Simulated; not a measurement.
# HgEr, r2SCAN: a self-consistent calculation at fixed positions

Program: an electronic-structure code (development build), plane waves with its own PAW datasets. The cell is strained, with displaced atoms. It was generated, and needn't be a real material.

## Input

Lengths are in Å, energies in eV and positions fractional. Keys for the starting density, mixing and convergence are left out.

```yaml
crystal:
  lattice:
    - [3.641682, 0.000277, 2.0e-06]
    - [0.000277, 3.653755, 0.008797]
    - [2.0e-06, 0.008797, 3.650237]
  atoms:
    - { symbol: Hg, position: [0.459163, 0.488882, 0.513171] }
    - { symbol: Er, position: [0.014101, 0.007101, 0.997374] }
kpoints:
  mp_grid: { grid: [5, 5, 5], shift: [0.5, 0.5, 0.5] }
magnetization:
  spin_polarized: false
scf:
  occupations: { method: fermi_dirac, width: 0.0125 }
  lower_state_search: standard
hamiltonian:
  pseudopotentials: { kind: paw }
  xc: r2scan
basis:
  ecutwfc: 500
```

## Result

- Free energy: -25925.4613 eV per cell, -12962.7307 eV per atom (its zero depends on the PAW datasets)
- Energy extrapolated to zero smearing: -25925.4518 eV per cell
- Valence electrons: 42
- k-points at the start of the run: 63
- Spin: not polarised

Electrons near each atom are the smooth valence density's integral over a sphere (radii in Å: Hg 1.40, Er 1.40). The spheres may overlap, only waves up to 11 Å⁻¹ are summed, and the values aren't ionic charges.

| Atom | Electrons |
|---|---|
| Hg 1 | 18.76 |
| Er 2 | 19.99 |

Long-wave Fourier components of the smooth valence density, as the integral over the cell of the density times exp(-iG·r), in electrons:

| h k l | d, Å | Re | Im |
|---|---|---|---|
| 0 1 0 | 3.654 | 1.81 | -1.74 |
| 0 0 1 | 3.650 | 1.84 | 1.47 |
| 1 0 0 | 3.642 | 2.21 | -5.12 |
| 0 1 1 | 2.589 | 24.0 | -0.51 |
| 1 1 0 | 2.579 | 23.2 | 1.74 |
| 1 -1 0 | 2.579 | 23.7 | 1.43 |
| 1 0 1 | 2.578 | 23.7 | 0.93 |
| 1 0 -1 | 2.578 | 23.2 | 2.23 |
| 0 1 -1 | 2.576 | 23.7 | 0.85 |
| 1 1 1 | 2.110 | 2.85 | -3.29 |
| 1 -1 -1 | 2.110 | 2.95 | -2.89 |
| 1 1 -1 | 2.103 | 3.24 | -4.94 |
| 1 -1 1 | 2.103 | 2.71 | -1.16 |
| 0 2 0 | 1.827 | 15.7 | 0.11 |

This state isn't known to be the ground state. Spin polarisation was switched off, and a magnetic state may lie much lower.
